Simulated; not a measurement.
# Lu4Ni8, PBE: a self-consistent calculation at fixed positions

Program: an electronic-structure code (development build), plane waves with its own PAW datasets. The cell is strained, with displaced atoms. It was generated, and needn't be a real material.

## Input

Lengths are in Å, energies in eV and positions fractional. Keys for the starting density, mixing and convergence are left out.

```yaml
crystal:
  lattice:
    - [-7.022335, 3.422541, 3.565186]
    - [3.505375, 0.043069, 3.510533]
    - [3.569405, 3.559978, -0.020961]
  atoms:
    - { symbol: Lu, position: [0.005152, 0.012021, 0.994719] }
    - { symbol: Lu, position: [0.492801, 0.505143, 0.505607] }
    - { symbol: Lu, position: [0.143276, 0.362403, 0.426168] }
    - { symbol: Lu, position: [0.617289, 0.880126, 0.887325] }
    - { symbol: Ni, position: [0.327448, 0.935501, 0.957252] }
    - { symbol: Ni, position: [0.817248, 0.453577, 0.468703] }
    - { symbol: Ni, position: [0.078099, 0.675254, 0.714053] }
    - { symbol: Ni, position: [0.540807, 0.203578, 0.152304] }
    - { symbol: Ni, position: [0.326642, 0.922217, 0.466652] }
    - { symbol: Ni, position: [0.817517, 0.418603, 0.930655] }
    - { symbol: Ni, position: [0.310595, 0.442367, 0.954817] }
    - { symbol: Ni, position: [0.812484, 0.907711, 0.450693] }
kpoints:
  mp_grid: { grid: [3, 4, 4], shift: [0.5, 0.5, 0.0] }
magnetization:
  spin_polarized: false
scf:
  occupations: { method: fermi_dirac }
  lower_state_search: "off"
hamiltonian:
  pseudopotentials: { kind: paw }
  xc: pbe
basis:
  ecutwfc: 420
```

## Result

- Free energy: -105652.0403 eV per cell, -8804.3367 eV per atom (its zero depends on the PAW datasets)
- Energy extrapolated to zero smearing: -105651.9036 eV per cell
- Valence electrons: 244
- k-points at the start of the run: 24
- Spin: not polarised

Electrons near each atom are the smooth valence density's integral over a sphere (radii in Å: Lu 1.40, Ni 1.38). The spheres may overlap, only waves up to 11 Å⁻¹ are summed, and the values aren't ionic charges.

| Atom | Electrons |
|---|---|
| Lu 1 | 23.01 |
| Lu 2 | 23.12 |
| Lu 3 | 23.06 |
| Lu 4 | 23.07 |
| Ni 5 | 18.04 |
| Ni 6 | 17.87 |
| Ni 7 | 17.92 |
| Ni 8 | 17.90 |
| Ni 9 | 17.95 |
| Ni 10 | 17.84 |
| Ni 11 | 18.05 |
| Ni 12 | 17.82 |

Long-wave Fourier components of the smooth valence density, as its integral over the cell times exp(-iG·r), in electrons:

| h k l | d, Å | Re | Im |
|---|---|---|---|
| 1 0 0 | 8.091 | -5.97 | -7.34 |
| 0 0 1 | 4.276 | 1.49 | 12.0 |
| 1 -1 -1 | 4.266 | -4.49 | 8.25 |
| 0 1 0 | 4.233 | -2.96 | 0.87 |
| 1 0 -1 | 4.119 | -6.06 | -7.50 |
| 0 1 1 | 4.086 | 8.47 | -11.7 |
| 2 0 0 | 4.046 | -0.68 | 10.7 |
| 1 -1 0 | 4.020 | -2.57 | 0.85 |
| 1 1 0 | 3.529 | -4.46 | -1.46 |
| 2 -1 -1 | 3.523 | -6.55 | -1.55 |
| 1 0 1 | 3.514 | -4.81 | 7.53 |
| 2 0 -1 | 3.266 | 4.23 | -2.56 |
| 1 1 1 | 3.238 | 8.99 | 3.27 |
| 2 -1 0 | 3.186 | 8.95 | 2.47 |

This state isn't known to be the ground state.
